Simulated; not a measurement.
# Cu4Sr2O6, PBE +U: a self-consistent calculation at fixed positions

Program: an electronic-structure code (development build), plane waves with its own PAW datasets. The cell matches entry 4124614 of the Crystallography Open Database, at 1.011 times its volume per atom.

## Input

Lengths are in Å, energies in eV and positions fractional. Keys for the starting density, mixing and convergence are left out.

```yaml
crystal:
  lattice:
    - [3.8970801, 0.0, 0.0]
    - [0.0, 10.65788635, 0.0]
    - [0.0, 0.0, 3.29073606]
  atoms:
    - { symbol: Cu, position: [0.75, 0.0711, 0.2456], spin: 1.43 }
    - { symbol: Cu, position: [0.75, 0.4289, 0.2456], spin: 1.43 }
    - { symbol: Cu, position: [0.25, 0.9289, 0.7544], spin: 1.43 }
    - { symbol: Cu, position: [0.25, 0.5711, 0.7544], spin: 1.43 }
    - { symbol: Sr, position: [0.25, 0.25, 0.753], spin: 1.43 }
    - { symbol: Sr, position: [0.75, 0.75, 0.247], spin: 1.43 }
    - { symbol: O, position: [0.25, 0.0698, 0.24], spin: 1.43 }
    - { symbol: O, position: [0.25, 0.4302, 0.24], spin: 1.43 }
    - { symbol: O, position: [0.75, 0.9302, 0.76], spin: 1.43 }
    - { symbol: O, position: [0.75, 0.5698, 0.76], spin: 1.43 }
    - { symbol: O, position: [0.75, 0.25, 0.5095], spin: 1.43 }
    - { symbol: O, position: [0.25, 0.75, 0.4905], spin: 1.43 }
kpoints:
  mp_grid: { grid: [5, 2, 6], shift: [0.5, 0.5, 0.5] }
magnetization:
  spin_polarized: true
scf:
  occupations: { method: fermi_dirac }
  lower_state_search: "off"
hamiltonian:
  pseudopotentials: { kind: paw }
  xc: pbe
  hubbard:
    projectors: all-electron-ortho-atomic
    sites: [{ species: Cu, l: d, u: 4.94, j: 0.84 }]
basis:
  ecutwfc: 420
```

## Result

- Free energy: -36987.6664 eV per cell, -3082.3055 eV per atom (its zero depends on the PAW datasets)
- Valence electrons: 132
- Spin: collinear
- Total spin moment of the cell: about 3.3 μB

Electrons near each atom are the smooth valence density's integral over a sphere (radii in Å: Cu 1.40, Sr 1.40, O 0.95). The spheres may overlap, only waves up to 11 Å⁻¹ are summed, and the values aren't ionic charges. The spin moments are the program's own, from other spheres that don't overlap.

| Atom | Electrons | Spin moment, μB |
|---|---|---|
| Cu 1 | 18.78 | 0.53 |
| Cu 2 | 18.78 | 0.53 |
| Cu 3 | 18.78 | 0.53 |
| Cu 4 | 18.78 | 0.53 |
| Sr 5 | 8.57 | 0.00 |
| Sr 6 | 8.57 | 0.00 |
| O 7 | 5.67 | 0.18 |
| O 8 | 5.67 | 0.18 |
| O 9 | 5.67 | 0.18 |
| O 10 | 5.67 | 0.18 |
| O 11 | 5.73 | 0.18 |
| O 12 | 5.73 | 0.18 |

Long-wave Fourier components of the smooth valence density, as its integral over the cell times exp(-iG·r), in electrons:

| h k l | d, Å | Re | Im |
|---|---|---|---|
| 0 2 0 | 5.329 | 30.9 | 0.00 |
| 1 1 0 | 3.660 | 17.0 | 0.00 |
| 1 -1 0 | 3.660 | -17.0 | 0.00 |
| 0 0 1 | 3.291 | -6.46 | 0.00 |
| 0 1 1 | 3.144 | -22.8 | 0.00 |
| 0 1 -1 | 3.144 | 22.8 | 0.00 |
| 0 2 1 | 2.800 | 10.0 | 0.00 |
| 0 2 -1 | 2.800 | 10.0 | 0.00 |
| 0 4 0 | 2.664 | 1.73 | 0.00 |
| 1 3 0 | 2.625 | 36.8 | 0.00 |
| 1 -3 0 | 2.625 | -36.8 | 0.00 |
| 1 0 1 | 2.514 | 44.3 | 0.00 |
| 1 0 -1 | 2.514 | -44.3 | 0.00 |
| 1 1 1 | 2.447 | -7.59 | 0.00 |

A later search on this cell and these settings reached a state 1.6 meV per atom lower, so the state above isn't the ground state.
